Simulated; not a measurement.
# Pd5I2Al, PBE: a self-consistent calculation at fixed positions

Program: an electronic-structure code (development build), plane waves with its own PAW datasets. The cell is a slab in vacuum. It was generated, and needn't be a real material.

## Input

Lengths are in Å, energies in eV and positions fractional. Keys for the starting density, mixing and convergence are left out.

```yaml
crystal:
  lattice:
    - [3.928606, 0.0, 0.0]
    - [1.876861, 9.758302, 0.0]
    - [0.0, 0.0, 11.507729]
  atoms:
    - { symbol: Pd, position: [0.988907, 0.029345, 0.106532] }
    - { symbol: I, position: [0.159852, 0.687264, 0.164555] }
    - { symbol: I, position: [0.828194, 0.369631, 0.035158] }
    - { symbol: Pd, position: [0.059574, 0.899058, 0.298302] }
    - { symbol: Pd, position: [0.56476, 0.855926, 0.130305] }
    - { symbol: Pd, position: [0.882516, 0.240079, 0.23711] }
    - { symbol: Pd, position: [0.407101, 0.198341, 0.068014] }
    - { symbol: Al, position: [0.489049, 0.065367, 0.272386] }
kpoints:
  mp_grid: { grid: [5, 2, 1], shift: [0.0, 0.0, 0.0] }
magnetization:
  spin_polarized: false
scf:
  occupations: { method: fermi_dirac }
  lower_state_search: "off"
hamiltonian:
  pseudopotentials: { kind: paw }
  xc: pbe
basis:
  ecutwfc: 420
```

## Result

- Free energy: -50426.5842 eV per cell, -6303.3230 eV per atom (its zero depends on the PAW datasets)
- Energy extrapolated to zero smearing: -50426.5338 eV per cell
- Valence electrons: 127
- k-points at the start of the run: 6
- Spin: not polarised

Electrons near each atom are the smooth valence density's integral over a sphere (radii in Å: Pd 1.40, I 1.40, Al 1.40). The spheres may overlap, only waves up to 11 Å⁻¹ are summed, and the values aren't ionic charges.

| Atom | Electrons |
|---|---|
| Pd 1 | 17.48 |
| I 2 | 15.18 |
| I 3 | 15.15 |
| Pd 4 | 17.36 |
| Pd 5 | 17.44 |
| Pd 6 | 17.29 |
| Pd 7 | 17.41 |
| Al 8 | 2.15 |

Long-wave Fourier components of the smooth valence density, as its integral over the cell times exp(-iG·r), in electrons:

| h k l | d, Å | Re | Im |
|---|---|---|---|
| 0 0 1 | 11.508 | 61.5 | -84.9 |
| 0 1 0 | 9.758 | 33.2 | -10.8 |
| 0 1 1 | 7.443 | 10.1 | -44.1 |
| 0 1 -1 | 7.443 | 4.41 | 12.8 |
| 0 0 2 | 5.754 | -11.5 | -55.1 |
| 0 1 2 | 4.956 | -14.7 | -29.5 |
| 0 1 -2 | 4.956 | -10.2 | -6.06 |
| 0 2 0 | 4.879 | -21.4 | 15.3 |
| 0 2 1 | 4.492 | -1.77 | 17.8 |
| 0 2 -1 | 4.492 | -19.3 | -15.0 |
| 1 0 0 | 3.858 | 23.6 | 3.42 |
| 1 1 0 | 3.845 | 23.6 | -6.86 |
| 0 0 3 | 3.836 | -7.29 | -19.2 |
| 0 2 2 | 3.721 | 1.01 | 10.5 |

This state isn't known to be the ground state.
